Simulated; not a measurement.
# SnOYb3, r2SCAN +U: a self-consistent calculation at fixed positions

Program: an electronic-structure code (development build), plane waves with its own PAW datasets. The cell is strained, with displaced atoms. It was generated, and needn't be a real material.

## Input

Lengths are in Å, energies in eV and positions fractional. Keys for the starting density, mixing and convergence are left out.

```yaml
crystal:
  lattice:
    - [4.915977, -0.003582, -0.001008]
    - [-0.003582, 4.922172, 0.003386]
    - [-0.001008, 0.003386, 4.923943]
  atoms:
    - { symbol: Sn, position: [0.000873, 0.991214, 0.981105] }
    - { symbol: O, position: [0.53443, 0.541316, 0.50013] }
    - { symbol: Yb, position: [0.965536, 0.472186, 0.51287] }
    - { symbol: Yb, position: [0.450508, 0.023527, 0.465188] }
    - { symbol: Yb, position: [0.524299, 0.480311, 0.014999] }
kpoints:
  mp_grid: { grid: [4, 4, 4], shift: [0.0, 0.0, 0.0] }
magnetization:
  spin_polarized: true
scf:
  occupations: { method: tetrahedron }
hamiltonian:
  pseudopotentials: { kind: paw }
  xc: r2scan
  hubbard:
    projectors: all-electron-ortho-atomic
    sites: [{ species: Yb, l: f, u: 4.52, j: 0.95 }]
    double_counting: amf
basis:
  ecutwfc: 500
```

## Result

- Free energy: -48030.1867 eV per cell, -9606.0373 eV per atom (its zero depends on the PAW datasets)
- Valence electrons: 92
- k-points at the start of the run: 36
- Spin: collinear, with every site's spin moment under 0.01 μB

Electrons near each atom are the smooth valence density's integral over a sphere (radii in Å: Sn 1.40, O 0.95, Yb 1.40). The spheres may overlap, only waves up to 11 Å⁻¹ are summed, and the values aren't ionic charges.

| Atom | Electrons |
|---|---|
| Sn 1 | 12.30 |
| O 2 | 5.69 |
| Yb 3 | 22.18 |
| Yb 4 | 22.08 |
| Yb 5 | 22.08 |

Long-wave Fourier components of the smooth valence density, as its integral over the cell times exp(-iG·r), in electrons:

| h k l | d, Å | Re | Im |
|---|---|---|---|
| 0 0 1 | 4.924 | -14.1 | -3.36 |
| 0 1 0 | 4.922 | -14.0 | -7.06 |
| 1 0 0 | 4.916 | -13.6 | 2.37 |
| 0 1 1 | 3.483 | -4.02 | 0.22 |
| 1 -1 0 | 3.481 | -2.52 | -13.9 |
| 1 0 -1 | 3.480 | -3.14 | -4.78 |
| 0 1 -1 | 3.479 | -2.83 | 5.18 |
| 1 0 1 | 3.478 | -5.61 | 10.9 |
| 1 1 0 | 3.476 | -2.68 | -12.0 |
| 1 -1 -1 | 2.844 | 50.3 | 1.28 |
| 1 -1 1 | 2.841 | 46.5 | 3.86 |
| 1 1 1 | 2.841 | 49.6 | 12.2 |
| 1 1 -1 | 2.839 | 49.8 | 8.91 |
| 0 0 2 | 2.462 | 52.0 | 2.64 |

This state isn't known to be the ground state.
